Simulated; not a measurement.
# Tb6Ni4La2, a composed functional: a self-consistent calculation at fixed positions

Program: an electronic-structure code (development build), plane waves with its own PAW datasets. The cell is a known structure type with other elements put in, at an estimated volume. It was generated, and needn't be a real material.

## Input

Lengths are in Å, energies in eV and positions fractional. Keys for the starting density, mixing and convergence are left out.

```yaml
crystal:
  lattice:
    - [5.70061, 4.389913, 0.0]
    - [5.70061, -4.389913, 0.0]
    - [0.0, 0.0, -5.757656]
  atoms:
    - { symbol: Tb, position: [0.4758, 0.9178, 0.75] }
    - { symbol: Tb, position: [0.5242, 0.0822, 0.25] }
    - { symbol: Tb, position: [0.9178, 0.4758, 0.25] }
    - { symbol: Tb, position: [0.0822, 0.5242, 0.75] }
    - { symbol: Ni, position: [0.2003, 0.2003, 0.0] }
    - { symbol: Ni, position: [0.7997, 0.7997, 0.5] }
    - { symbol: Ni, position: [0.7997, 0.7997, 0.0] }
    - { symbol: Ni, position: [0.2003, 0.2003, 0.5] }
    - { symbol: Tb, position: [0.0601, 0.9399, 0.75] }
    - { symbol: Tb, position: [0.9399, 0.0601, 0.25] }
    - { symbol: La, position: [0.6538, 0.3462, 0.75] }
    - { symbol: La, position: [0.3462, 0.6538, 0.25] }
kpoints:
  mp_grid: { grid: [3, 3, 3], shift: [0.0, 0.0, 0.5] }
magnetization:
  spin_polarized: false
scf:
  occupations: { method: fermi_dirac }
  lower_state_search: standard
hamiltonian:
  pseudopotentials: { kind: paw }
  xc: { exchange: r2scan, correlation: pbesol }
basis:
  ecutwfc: 500
```

## Result

- Free energy: -95724.8131 eV per cell, -7977.0678 eV per atom (its zero depends on the PAW datasets)
- Energy extrapolated to zero smearing: -95724.5168 eV per cell
- Valence electrons: 208
- k-points at the start of the run: 14 (the crystal's symmetry wasn't imposed)
- Spin: not polarised

Electrons near each atom are the smooth valence density's integral over a sphere (radii in Å: Tb 1.40, Ni 1.38, La 1.40). The spheres may overlap, only waves up to 11 Å⁻¹ are summed, and the values aren't ionic charges.

| Atom | Electrons |
|---|---|
| Tb 1 | 16.97 |
| Tb 2 | 16.97 |
| Tb 3 | 16.97 |
| Tb 4 | 16.97 |
| Ni 5 | 17.69 |
| Ni 6 | 17.69 |
| Ni 7 | 17.69 |
| Ni 8 | 17.69 |
| Tb 9 | 17.06 |
| Tb 10 | 17.06 |
| La 11 | 8.13 |
| La 12 | 8.13 |

Long-wave Fourier components of the smooth valence density, as its integral over the cell times exp(-iG·r), in electrons:

| h k l | d, Å | Re | Im |
|---|---|---|---|
| 0 1 0 | 6.956 | 38.5 | 0.00 |
| 1 0 0 | 6.956 | 38.5 | 0.00 |
| 1 1 0 | 5.701 | -56.3 | 0.00 |
| 0 1 1 | 4.435 | -19.0 | 0.00 |
| 0 1 -1 | 4.435 | 19.1 | 0.00 |
| 1 0 1 | 4.435 | 19.0 | 0.00 |
| 1 0 -1 | 4.435 | -19.1 | 0.00 |
| 1 -1 0 | 4.390 | 25.1 | 0.00 |
| 1 -1 1 | 3.491 | 8.50 | 0.00 |
| 1 -1 -1 | 3.491 | -8.50 | 0.00 |
| 1 2 0 | 3.488 | -21.1 | 0.00 |
| 2 1 0 | 3.488 | -21.1 | 0.00 |
| 0 2 0 | 3.478 | 5.27 | 0.00 |
| 2 0 0 | 3.478 | 5.27 | 0.00 |

This state isn't known to be the ground state.
